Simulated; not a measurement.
# Tl4Se4S, r2SCAN: a self-consistent calculation at fixed positions

Program: an electronic-structure code (development build), plane waves with its own PAW datasets. The cell is a crystal's, with a point defect. It was generated, and needn't be a real material.

## Input

Lengths are in Å, energies in eV and positions fractional. Keys for the starting density, mixing and convergence are left out.

```yaml
crystal:
  lattice:
    - [-4.117417, 4.025875, 3.518299]
    - [4.125766, -4.128044, 3.645447]
    - [4.137437, 4.148064, -3.635843]
  atoms:
    - { symbol: Tl, position: [0.255681, 0.251198, 0.987999] }
    - { symbol: Tl, position: [0.756763, 0.760159, 0.010291] }
    - { symbol: Tl, position: [0.762451, 0.25398, 0.509668] }
    - { symbol: Tl, position: [0.276479, 0.763228, 0.514034] }
    - { symbol: Se, position: [0.677988, 0.137767, 0.862035] }
    - { symbol: Se, position: [0.182177, 0.325961, 0.457168] }
    - { symbol: Se, position: [0.347574, 0.838099, 0.16009] }
    - { symbol: Se, position: [0.823055, 0.675515, 0.482318] }
    - { symbol: S, position: [0.620039, 0.77428, 0.309056] }
kpoints:
  mp_grid: { grid: [4, 4, 3], shift: [0.0, 0.0, 0.0] }
magnetization:
  spin_polarized: false
scf:
  occupations: { method: fermi_dirac }
  lower_state_search: "off"
hamiltonian:
  pseudopotentials: { kind: paw }
  xc: r2scan
basis:
  ecutwfc: 500
```

## Result

- Free energy: -68651.5391 eV per cell, -7627.9488 eV per atom (its zero depends on the PAW datasets)
- Energy extrapolated to zero smearing: -68651.4944 eV per cell
- Valence electrons: 122
- k-points at the start of the run: 26
- Spin: not polarised

Electrons near each atom are the smooth valence density's integral over a sphere (radii in Å: Tl 1.40, Se 1.40, S 1.32). The spheres may overlap, only waves up to 11 Å⁻¹ are summed, and the values aren't ionic charges.

| Atom | Electrons |
|---|---|
| Tl 1 | 11.17 |
| Tl 2 | 11.28 |
| Tl 3 | 11.27 |
| Tl 4 | 11.36 |
| Se 5 | 14.96 |
| Se 6 | 14.94 |
| Se 7 | 15.25 |
| Se 8 | 15.31 |
| S 9 | 6.00 |

Long-wave Fourier components of the smooth valence density, as its integral over the cell times exp(-iG·r), in electrons:

| h k l | d, Å | Re | Im |
|---|---|---|---|
| 0 0 1 | 5.824 | -12.8 | -9.22 |
| 1 -1 0 | 5.796 | -7.83 | 9.51 |
| 0 1 -1 | 5.464 | 0.39 | -5.05 |
| 0 1 0 | 5.418 | 5.56 | 5.74 |
| 1 0 -1 | 5.405 | -1.18 | -2.18 |
| 1 0 0 | 5.311 | -6.30 | 4.22 |
| 1 -1 -1 | 4.132 | 2.23 | 5.33 |
| 1 -1 1 | 4.086 | 7.42 | -4.36 |
| 1 1 -1 | 3.581 | 17.5 | -2.23 |
| 0 1 -2 | 3.299 | -34.0 | -2.05 |
| 1 0 -2 | 3.298 | 29.1 | -1.24 |
| 1 -2 0 | 3.293 | -34.3 | 2.35 |
| 1 -2 1 | 3.292 | 24.7 | 0.63 |
| 0 1 1 | 3.269 | 35.0 | 0.45 |

This state isn't known to be the ground state.
